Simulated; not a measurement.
# Bi2V2O8, a composed functional: a self-consistent calculation at fixed positions

Program: an electronic-structure code (development build), plane waves with its own PAW datasets. The cell matches entry 9012062 of the Crystallography Open Database, at 1.037 times its volume per atom.

## Input

Lengths are in Å, energies in eV and positions fractional. Keys for the starting density, mixing and convergence are left out.

```yaml
crystal:
  lattice:
    - [-2.60509742, 2.60509742, 5.93275886]
    - [2.60509742, -2.60509742, 5.93275886]
    - [2.60509742, 2.60509742, -5.93275886]
  atoms:
    - { symbol: Bi, position: [0.875, 0.625, 0.25] }
    - { symbol: Bi, position: [0.125, 0.375, 0.75] }
    - { symbol: V, position: [0.375, 0.125, 0.25] }
    - { symbol: V, position: [0.625, 0.875, 0.75] }
    - { symbol: O, position: [0.7019, 0.3409, 0.636] }
    - { symbol: O, position: [0.8409, 0.7049, 0.639] }
    - { symbol: O, position: [0.2049, 0.0659, 0.864] }
    - { symbol: O, position: [0.5659, 0.2019, 0.861] }
    - { symbol: O, position: [0.2981, 0.6591, 0.364] }
    - { symbol: O, position: [0.1591, 0.2951, 0.361] }
    - { symbol: O, position: [0.7951, 0.9341, 0.136] }
    - { symbol: O, position: [0.4341, 0.7981, 0.139] }
kpoints:
  mp_grid: { grid: [4, 4, 5], shift: [0.0, 0.0, 0.5] }
magnetization:
  spin_polarized: false
scf:
  occupations: { method: fermi_dirac }
  lower_state_search: "off"
hamiltonian:
  pseudopotentials: { kind: paw }
  xc: { exchange: { slater: 0.27, b88: 0.73 }, correlation: lyp }
basis:
  ecutwfc: 420
```

## Result

- Free energy: -34912.6765 eV per cell, -2909.3897 eV per atom (its zero depends on the PAW datasets)
- Energy extrapolated to zero smearing: -34912.6765 eV per cell
- Valence electrons: 104
- k-points at the start of the run: 42
- Spin: not polarised

Electrons near each atom are the smooth valence density's integral over a sphere (radii in Å: Bi 1.40, V 1.40, O 0.95). The spheres may overlap, only waves up to 11 Å⁻¹ are summed, and the values aren't ionic charges.

| Atom | Electrons |
|---|---|
| Bi 1 | 12.44 |
| Bi 2 | 12.44 |
| V 3 | 14.28 |
| V 4 | 14.28 |
| O 5 | 5.67 |
| O 6 | 5.67 |
| O 7 | 5.67 |
| O 8 | 5.67 |
| O 9 | 5.67 |
| O 10 | 5.67 |
| O 11 | 5.67 |
| O 12 | 5.67 |

Long-wave Fourier components of the smooth valence density, as the integral over the cell of the density times exp(-iG·r), in electrons:

| h k l | d, Å | Re | Im |
|---|---|---|---|
| 0 1 0 | 4.771 | 3.41 | 0.00 |
| 0 1 -1 | 4.771 | 3.41 | 0.00 |
| 1 0 0 | 4.771 | -3.41 | 0.00 |
| 1 0 -1 | 4.771 | 3.41 | 0.00 |
| 1 2 -2 | 3.150 | 9.46 | 0.00 |
| 1 2 -1 | 3.150 | -9.46 | 0.00 |
| 2 1 -1 | 3.150 | -9.46 | 0.00 |
| 2 1 -2 | 3.150 | -9.46 | 0.00 |
| 0 2 -1 | 3.130 | 33.1 | 0.00 |
| 1 1 0 | 3.130 | -33.1 | 0.00 |
| 1 1 -2 | 3.130 | 33.1 | 0.00 |
| 2 0 -1 | 3.130 | -33.1 | 0.00 |
| 2 2 -2 | 2.966 | -17.8 | 0.00 |
| 1 -1 1 | 2.605 | -9.40 | 0.00 |

This state isn't known to be the ground state.
